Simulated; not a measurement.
# MgB, a composed functional: a self-consistent calculation at fixed positions

Program: an electronic-structure code (development build), plane waves with its own PAW datasets. The cell is a known structure type with other elements put in, then strained and with its atoms displaced. It was generated, and needn't be a real material.

## Input

Lengths are in Å, energies in eV and positions fractional. Keys for the starting density, mixing and convergence are left out.

```yaml
crystal:
  lattice:
    - [2.736188, -0.076079, 0.048984]
    - [-0.076079, 2.731204, 0.02611]
    - [0.048984, 0.02611, 2.653545]
  atoms:
    - { symbol: Mg, position: [0.064149, 0.006315, 0.960659] }
    - { symbol: B, position: [0.571374, 0.549544, 0.46211] }
kpoints:
  mp_grid: { grid: [7, 7, 7], shift: [0.0, 0.0, 0.5] }
magnetization:
  spin_polarized: false
scf:
  occupations: { method: methfessel_paxton, width: 0.02 }
  lower_state_search: "off"
hamiltonian:
  pseudopotentials: { kind: paw }
  xc: { exchange: r2scan, correlation: pbesol }
basis:
  ecutwfc: 500
```

## Result

- Free energy: -2083.6472 eV per cell, -1041.8236 eV per atom (its zero depends on the PAW datasets)
- Energy extrapolated to zero smearing: -2083.6472 eV per cell
- Valence electrons: 13
- k-points at the start of the run: 172
- Spin: not polarised

Electrons near each atom are the smooth valence density's integral over a sphere (radii in Å: Mg 1.40, B 1.15). The spheres may overlap, only waves up to 11 Å⁻¹ are summed, and the values aren't ionic charges.

| Atom | Electrons |
|---|---|
| Mg 1 | 9.75 |
| B 2 | 2.76 |

Long-wave Fourier components of the smooth valence density, as its integral over the cell times exp(-iG·r), in electrons:

| h k l | d, Å | Re | Im |
|---|---|---|---|
| 1 0 0 | 2.732 | 5.19 | -2.15 |
| 0 1 0 | 2.728 | 5.68 | 0.13 |
| 0 0 1 | 2.652 | 5.39 | 1.37 |
| 1 -1 0 | 1.987 | 5.77 | -2.09 |
| 1 0 1 | 1.939 | 5.93 | -0.96 |
| 0 1 1 | 1.921 | 5.83 | 1.11 |
| 0 1 -1 | 1.882 | 5.54 | -1.73 |
| 1 1 0 | 1.878 | 5.16 | -2.55 |
| 1 0 -1 | 1.868 | 4.57 | -3.50 |
| 1 -1 1 | 1.599 | 4.82 | -0.58 |
| 1 -1 -1 | 1.581 | 3.95 | -2.78 |
| 1 1 1 | 1.562 | 4.71 | -0.92 |
| 1 1 -1 | 1.505 | 3.60 | -2.98 |
| 2 0 0 | 1.366 | 2.85 | -2.97 |

This state isn't known to be the ground state.
